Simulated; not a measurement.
# ReSnHGa, PBEsol with spin-orbit coupling: a self-consistent calculation at fixed positions

Program: an electronic-structure code (development build), plane waves with its own PAW datasets. The cell is a known structure type with other elements put in, at an estimated volume. It was generated, and needn't be a real material.

## Input

Lengths are in Å, energies in eV and positions fractional. Keys for the starting density, mixing and convergence are left out.

```yaml
crystal:
  lattice:
    - [4.148403, 0.0, 0.0]
    - [-2.074202, 3.592627, 0.0]
    - [0.0, 0.0, 4.803853]
  atoms:
    - { symbol: Re, position: [0.0, 0.0, 0.0], spin: 2, spin_axis: [0.0, 0.0, 1.0] }
    - { symbol: Sn, position: [0.3333, 0.6667, 0.4521] }
    - { symbol: H, position: [0.6667, 0.3333, 0.9366] }
    - { symbol: Ga, position: [0.6667, 0.3333, 0.6006] }
kpoints:
  mp_grid: { grid: [5, 5, 4], shift: [0.0, 0.0, 0.0] }
magnetization:
  noncollinear: true
  spin_orbit: true
scf:
  occupations: { method: fermi_dirac }
hamiltonian:
  pseudopotentials: { kind: paw_fr }
  xc: pbesol
basis:
  ecutwfc: 420
```

## Result

- Free energy: -20468.4902 eV per cell, -5117.1225 eV per atom (its zero depends on the PAW datasets)
- Energy extrapolated to zero smearing: -20468.4346 eV per cell
- Valence electrons: 43
- k-points at the start of the run: 55
- Spin: spinor wavefunctions
- Total spin moment of the cell: about (0.0, 0.0, 2.5) μB

Electrons near each atom are the smooth valence density's integral over a sphere (radii in Å: Re 1.40, Sn 1.40, H 0.66, Ga 1.40). The spheres may overlap, only waves up to 11 Å⁻¹ are summed, and the values aren't ionic charges. The spin moments are the program's own, under a smooth weight round each atom that overlaps its neighbours', so an atom can show some of a neighbour's spin and they needn't add up to the total.

| Atom | Electrons | Spin moment (x, y, z), μB |
|---|---|---|
| Re 1 | 13.09 | 0.00, 0.00, 1.64 |
| Sn 2 | 12.43 | 0.00, 0.00, 0.01 |
| H 3 | 0.61 | 0.00, 0.00, 0.14 |
| Ga 4 | 12.45 | 0.00, 0.00, 0.03 |

Long-wave Fourier components of the smooth valence density, as its integral over the cell times exp(-iG·r), in electrons:

| h k l | d, Å | Re | Im |
|---|---|---|---|
| 0 0 1 | 4.804 | -7.02 | 3.56 |
| 0 1 0 | 3.593 | -0.33 | -1.12 |
| 1 0 0 | 3.593 | -0.33 | 1.12 |
| 1 -1 0 | 3.593 | -0.34 | -1.12 |
| 0 1 1 | 2.877 | 21.5 | -2.33 |
| 0 1 -1 | 2.877 | 8.07 | 0.80 |
| 1 0 1 | 2.877 | 8.07 | -0.80 |
| 1 0 -1 | 2.877 | 21.5 | 2.33 |
| 1 -1 1 | 2.877 | 21.5 | -2.33 |
| 1 -1 -1 | 2.877 | 8.08 | 0.80 |
| 0 0 2 | 2.402 | 14.3 | -3.48 |
| 1 1 0 | 2.074 | 17.9 | 0.00 |
| 1 -2 0 | 2.074 | 17.9 | 0.00 |
| 2 -1 0 | 2.074 | 17.9 | 0.00 |

This state isn't known to be the ground state.
